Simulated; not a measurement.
# Bi4Pt6S4, PBEsol: a self-consistent calculation at fixed positions

Program: an electronic-structure code (development build), plane waves with its own PAW datasets. The cell is strained, with displaced atoms. It was generated, and needn't be a real material.

## Input

Lengths are in Å, energies in eV and positions fractional. Keys for the starting density, mixing and convergence are left out.

```yaml
crystal:
  lattice:
    - [-4.25775, 4.19838, 4.215653]
    - [4.216879, -4.379224, 4.355626]
    - [4.335648, 4.457122, -4.396497]
  atoms:
    - { symbol: Bi, position: [0.496439, 0.008581, 0.485639] }
    - { symbol: Bi, position: [0.015399, 0.005637, 0.016532] }
    - { symbol: Bi, position: [0.003196, 0.49596, 0.512986] }
    - { symbol: Bi, position: [0.493943, 0.499816, 0.999888] }
    - { symbol: Pt, position: [0.249748, 0.528016, 0.281712] }
    - { symbol: Pt, position: [0.754127, 0.958264, 0.193126] }
    - { symbol: Pt, position: [0.290526, 0.235738, 0.536078] }
    - { symbol: Pt, position: [0.208286, 0.737721, 0.947809] }
    - { symbol: Pt, position: [0.547254, 0.290302, 0.254917] }
    - { symbol: Pt, position: [0.960056, 0.18727, 0.734738] }
    - { symbol: S, position: [0.958846, 0.509431, 0.008807] }
    - { symbol: S, position: [0.973085, 0.933157, 0.490655] }
    - { symbol: S, position: [0.54652, 0.537204, 0.529603] }
    - { symbol: S, position: [0.476753, 0.985038, 0.939108] }
kpoints:
  mp_grid: { grid: [3, 3, 3], shift: [0.5, 0.5, 0.0] }
magnetization:
  spin_polarized: false
scf:
  occupations: { method: fermi_dirac, width: 0.0607 }
  lower_state_search: "off"
hamiltonian:
  pseudopotentials: { kind: paw }
  xc: pbesol
basis:
  ecutwfc: 420
```

## Result

- Free energy: -126814.2293 eV per cell, -9058.1592 eV per atom (its zero depends on the PAW datasets)
- Energy extrapolated to zero smearing: -126814.2050 eV per cell
- Valence electrons: 192
- k-points at the start of the run: 14
- Spin: not polarised

Electrons near each atom are the smooth valence density's integral over a sphere (radii in Å: Bi 1.40, Pt 1.40, S 1.32). The spheres may overlap, only waves up to 11 Å⁻¹ are summed, and the values aren't ionic charges.

| Atom | Electrons |
|---|---|
| Bi 1 | 12.75 |
| Bi 2 | 12.75 |
| Bi 3 | 12.75 |
| Bi 4 | 12.70 |
| Pt 5 | 17.02 |
| Pt 6 | 17.00 |
| Pt 7 | 16.98 |
| Pt 8 | 17.16 |
| Pt 9 | 17.11 |
| Pt 10 | 17.06 |
| S 11 | 5.38 |
| S 12 | 5.50 |
| S 13 | 5.52 |
| S 14 | 5.48 |

Long-wave Fourier components of the smooth valence density, as its integral over the cell times exp(-iG·r), in electrons:

| h k l | d, Å | Re | Im |
|---|---|---|---|
| 0 1 -1 | 6.217 | 1.32 | 22.8 |
| 0 0 1 | 6.136 | -0.27 | -20.9 |
| 1 0 -1 | 6.079 | -1.54 | -22.0 |
| 1 -1 0 | 6.027 | 2.69 | 18.3 |
| 0 1 0 | 6.025 | 1.66 | -20.5 |
| 1 0 0 | 5.962 | 0.72 | -21.2 |
| 1 -1 1 | 4.324 | 2.98 | 1.15 |
| 1 1 -1 | 4.283 | 3.40 | 0.63 |
| 1 -1 -1 | 4.276 | 2.93 | 4.96 |
| 0 1 -2 | 3.596 | 13.2 | 28.6 |
| 1 1 -2 | 3.573 | -13.9 | -27.4 |
| 1 0 -2 | 3.555 | -15.6 | -18.6 |
| 1 -2 1 | 3.542 | -15.7 | -22.6 |
| 0 2 -1 | 3.529 | -13.4 | 28.7 |

This state isn't known to be the ground state.
